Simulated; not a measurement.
# NiMn, PBE: a self-consistent calculation at fixed positions

Program: an electronic-structure code (development build), plane waves with its own PAW datasets. The cell matches entry 1523522 of the Crystallography Open Database, at 0.994 times its volume per atom.

## Input

Lengths are in Å, energies in eV and positions fractional. Keys for the starting density, mixing and convergence are left out.

```yaml
crystal:
  lattice:
    - [2.604934, 0.0, 0.0]
    - [0.0, 2.604934, 0.0]
    - [0.0, 0.0, 3.483226]
  atoms:
    - { symbol: Ni, position: [0.5, 0.5, 0.5] }
    - { symbol: Mn, position: [0.0, 0.0, 0.0] }
kpoints:
  mp_grid: { grid: [7, 7, 5], shift: [0.5, 0.5, 0.0] }
magnetization:
  spin_polarized: false
scf:
  occupations: { method: gaussian, width: 0.0118 }
  lower_state_search: "off"
hamiltonian:
  pseudopotentials: { kind: paw }
  xc: pbe
basis:
  ecutwfc: 420
```

## Result

- Free energy: -9738.1228 eV per cell, -4869.0614 eV per atom (its zero depends on the PAW datasets)
- Energy extrapolated to zero smearing: -9738.1226 eV per cell
- Valence electrons: 33
- k-points at the start of the run: 30
- Spin: not polarised

Electrons near each atom are the smooth valence density's integral over a sphere (radii in Å: Ni 1.38, Mn 1.40). The spheres may overlap, only waves up to 11 Å⁻¹ are summed, and the values aren't ionic charges.

| Atom | Electrons |
|---|---|
| Ni 1 | 17.91 |
| Mn 2 | 14.76 |

Long-wave Fourier components of the smooth valence density, as its integral over the cell times exp(-iG·r), in electrons:

| h k l | d, Å | Re | Im |
|---|---|---|---|
| 0 0 1 | 3.483 | -3.21 | 0.00 |
| 0 1 0 | 2.605 | -3.19 | 0.00 |
| 1 0 0 | 2.605 | -3.19 | 0.00 |
| 0 1 1 | 2.086 | 18.5 | 0.00 |
| 0 1 -1 | 2.086 | 18.5 | 0.00 |
| 1 0 1 | 2.086 | 18.5 | 0.00 |
| 1 0 -1 | 2.086 | 18.5 | 0.00 |
| 1 1 0 | 1.842 | 16.5 | 0.00 |
| 1 -1 0 | 1.842 | 16.5 | 0.00 |
| 0 0 2 | 1.742 | 15.6 | 0.00 |
| 1 1 1 | 1.628 | -2.75 | 0.00 |
| 1 1 -1 | 1.628 | -2.75 | 0.00 |
| 1 -1 1 | 1.628 | -2.75 | 0.00 |
| 1 -1 -1 | 1.628 | -2.75 | 0.00 |

This state isn't known to be the ground state.
